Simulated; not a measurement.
# O2, PBE: a self-consistent calculation at fixed positions

Program: an electronic-structure code (development build), plane waves with its own PAW datasets. The system is an isolated atom, molecule or cluster in a periodic box.

## Input

Lengths are in Å, energies in eV and positions fractional. Keys for the starting density, mixing and convergence are left out.

```yaml
crystal:
  lattice:
    - [12.31844, 0.0, 0.0]
    - [0.0, 11.064681, 0.0]
    - [0.0, 0.0, 11.453367]
  atoms:
    - { symbol: O, position: [0.445602, 0.887208, 0.682086] }
    - { symbol: O, position: [0.489662, 0.800816, 0.774672] }
kpoints:
  mp_grid: { grid: [1, 1, 1], shift: [0.0, 0.0, 0.0] }
magnetization:
  spin_polarized: false
scf:
  occupations: { method: methfessel_paxton, width: 0.0759 }
  lower_state_search: "off"
hamiltonian:
  pseudopotentials: { kind: paw }
  xc: pbe
basis:
  ecutwfc: 420
```

## Result

- Free energy: -1127.0987 eV per cell, -563.5494 eV per atom (its zero depends on the PAW datasets)
- Energy extrapolated to zero smearing: -1127.0880 eV per cell
- Valence electrons: 12
- k-points at the start of the run: 1
- Spin: not polarised

Electrons near each atom are the smooth valence density's integral over a sphere (radii in Å: O 0.95). The spheres may overlap, only waves up to 11 Å⁻¹ are summed, and the values aren't ionic charges.

| Atom | Electrons |
|---|---|
| O 1 | 5.24 |
| O 2 | 5.24 |

Long-wave Fourier components of the smooth valence density, as its integral over the cell times exp(-iG·r), in electrons:

| h k l | d, Å | Re | Im |
|---|---|---|---|
| 1 0 0 | 12.318 | -11.4 | -2.35 |
| 0 0 1 | 11.453 | -1.52 | 11.1 |
| 0 1 0 | 11.065 | 6.26 | 9.33 |
| 1 0 1 | 8.388 | 3.46 | -9.79 |
| 1 0 -1 | 8.388 | -0.76 | 11.3 |
| 1 1 0 | 8.232 | -4.26 | -10.5 |
| 1 -1 0 | 8.232 | -7.46 | 7.33 |
| 0 1 1 | 7.958 | -10.2 | 4.98 |
| 0 1 -1 | 7.958 | 7.19 | -6.39 |
| 1 1 1 | 6.684 | 10.6 | -2.73 |
| 1 1 -1 | 6.684 | -8.77 | 5.06 |
| 1 -1 1 | 6.684 | -5.09 | -6.82 |
| 1 -1 -1 | 6.684 | 8.71 | 6.73 |
| 2 0 0 | 6.159 | 9.67 | 4.17 |

This state isn't known to be the ground state.
